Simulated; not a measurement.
# Bi2Se2Te, a composed functional: a self-consistent calculation at fixed positions

Program: an electronic-structure code (development build), plane waves with its own PAW datasets. The cell is disordered. It was generated, and needn't be a real material.

## Input

Lengths are in Å, energies in eV and positions fractional. Keys for the starting density, mixing and convergence are left out.

```yaml
crystal:
  lattice:
    - [4.940148, -0.099896, -0.993429]
    - [-0.161623, 5.554003, 0.251347]
    - [-0.454202, -0.058481, 5.717442]
  atoms:
    - { symbol: Bi, position: [0.114232, 0.112671, 0.847824] }
    - { symbol: Bi, position: [0.818655, 0.607393, 0.614935] }
    - { symbol: Se, position: [0.600377, 0.783105, 0.023747] }
    - { symbol: Se, position: [0.276171, 0.885837, 0.413672] }
    - { symbol: Te, position: [0.731039, 0.282865, 0.164963] }
kpoints:
  mp_grid: { grid: [4, 3, 3], shift: [0.0, 0.0, 0.5] }
magnetization:
  spin_polarized: false
scf:
  occupations: { method: fermi_dirac }
  lower_state_search: "off"
hamiltonian:
  pseudopotentials: { kind: paw }
  xc: { exchange: slater, correlation: vwn5 }
basis:
  ecutwfc: 420
```

## Result

- Free energy: -41767.7614 eV per cell, -8353.5523 eV per atom (its zero depends on the PAW datasets)
- Energy extrapolated to zero smearing: -41767.7110 eV per cell
- Valence electrons: 78
- k-points at the start of the run: 19
- Spin: not polarised

Electrons near each atom are the smooth valence density's integral over a sphere (radii in Å: Bi 1.40, Se 1.40, Te 1.40). The spheres may overlap, only waves up to 11 Å⁻¹ are summed, and the values aren't ionic charges.

| Atom | Electrons |
|---|---|
| Bi 1 | 12.70 |
| Bi 2 | 12.69 |
| Se 3 | 14.81 |
| Se 4 | 14.74 |
| Te 5 | 13.99 |

Long-wave Fourier components of the smooth valence density, as its integral over the cell times exp(-iG·r), in electrons:

| h k l | d, Å | Re | Im |
|---|---|---|---|
| 0 1 0 | 5.551 | 10.6 | 9.71 |
| 0 0 1 | 5.515 | 6.51 | -3.08 |
| 1 0 0 | 4.841 | -1.43 | 9.91 |
| 1 0 -1 | 4.259 | -11.9 | 0.19 |
| 0 1 1 | 3.957 | 1.11 | -11.2 |
| 0 1 -1 | 3.869 | 5.66 | -6.67 |
| 1 -1 0 | 3.741 | -3.03 | -9.54 |
| 1 1 0 | 3.563 | 1.12 | -32.4 |
| 1 -1 -1 | 3.482 | 10.5 | 0.56 |
| 1 1 -1 | 3.285 | -4.56 | 12.9 |
| 1 0 1 | 3.228 | -3.87 | 23.1 |
| 1 -1 1 | 2.815 | 10.0 | 36.7 |
| 0 2 0 | 2.776 | -13.5 | 3.85 |
| 1 1 1 | 2.768 | -0.51 | -13.9 |

This state isn't known to be the ground state.
